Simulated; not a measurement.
# CsHgF3, a composed functional: a self-consistent calculation at fixed positions

Program: an electronic-structure code (development build), plane waves with its own PAW datasets. The cell matches entry 1527533 of the Crystallography Open Database, at 1.028 times its volume per atom.

## Input

Lengths are in Å, energies in eV and positions fractional. Keys for the starting density, mixing and convergence are left out.

```yaml
crystal:
  lattice:
    - [4.612724, 0.0, 0.0]
    - [0.0, 4.612724, 0.0]
    - [0.0, 0.0, 4.612724]
  atoms:
    - { symbol: Cs, position: [0.0, 0.0, 0.0] }
    - { symbol: Hg, position: [0.5, 0.5, 0.5] }
    - { symbol: F, position: [0.0, 0.5, 0.5] }
    - { symbol: F, position: [0.5, 0.0, 0.5] }
    - { symbol: F, position: [0.5, 0.5, 0.0] }
kpoints:
  mp_grid: { grid: [2, 2, 2], shift: [0, 0, 0] }
magnetization:
  spin_polarized: false
scf:
  occupations: { method: fermi_dirac }
hamiltonian:
  pseudopotentials: { kind: paw }
  xc:
    exchange: pbe
    correlation: pbe
    exx: { coeff: 0.271, omega: 0.145 }
basis:
  ecutwfc: 420
```

## Result

The hybrid ran on the mesh above. Its free energy and density were then corrected to a 4×4×4 mesh, by adding the change that a PBE run showed between the two meshes.

- Free energy: -21919.1993 eV per cell, -4383.8399 eV per atom (its zero depends on the PAW datasets)
- Valence electrons: 50
- k-points at the start of the run: 4
- Spin: not polarised

Electrons near each atom are the smooth valence density's integral over a sphere (radii in Å: Cs 1.40, Hg 1.40, F 0.96). The spheres may overlap, only waves up to 11 Å⁻¹ are summed, and the values aren't ionic charges.

| Atom | Electrons |
|---|---|
| Cs 1 | 6.68 |
| Hg 2 | 18.32 |
| F 3 | 6.70 |
| F 4 | 6.70 |
| F 5 | 6.70 |

Long-wave Fourier components of the smooth valence density, as its integral over the cell times exp(-iG·r), in electrons:

| h k l | d, Å | Re | Im |
|---|---|---|---|
| 0 0 1 | 4.613 | -17.0 | 0.00 |
| 0 1 0 | 4.613 | -17.0 | 0.00 |
| 1 0 0 | 4.613 | -17.0 | 0.00 |
| 0 1 1 | 3.262 | 11.0 | 0.00 |
| 0 1 -1 | 3.262 | 11.0 | 0.00 |
| 1 0 1 | 3.262 | 11.0 | 0.00 |
| 1 0 -1 | 3.262 | 11.0 | 0.00 |
| 1 1 0 | 3.262 | 11.0 | 0.00 |
| 1 -1 0 | 3.262 | 11.0 | 0.00 |
| 1 1 1 | 2.663 | 6.46 | 0.00 |
| 1 1 -1 | 2.663 | 6.46 | 0.00 |
| 1 -1 1 | 2.663 | 6.46 | 0.00 |
| 1 -1 -1 | 2.663 | 6.46 | 0.00 |
| 0 0 2 | 2.306 | 24.9 | 0.00 |

This state isn't known to be the ground state.
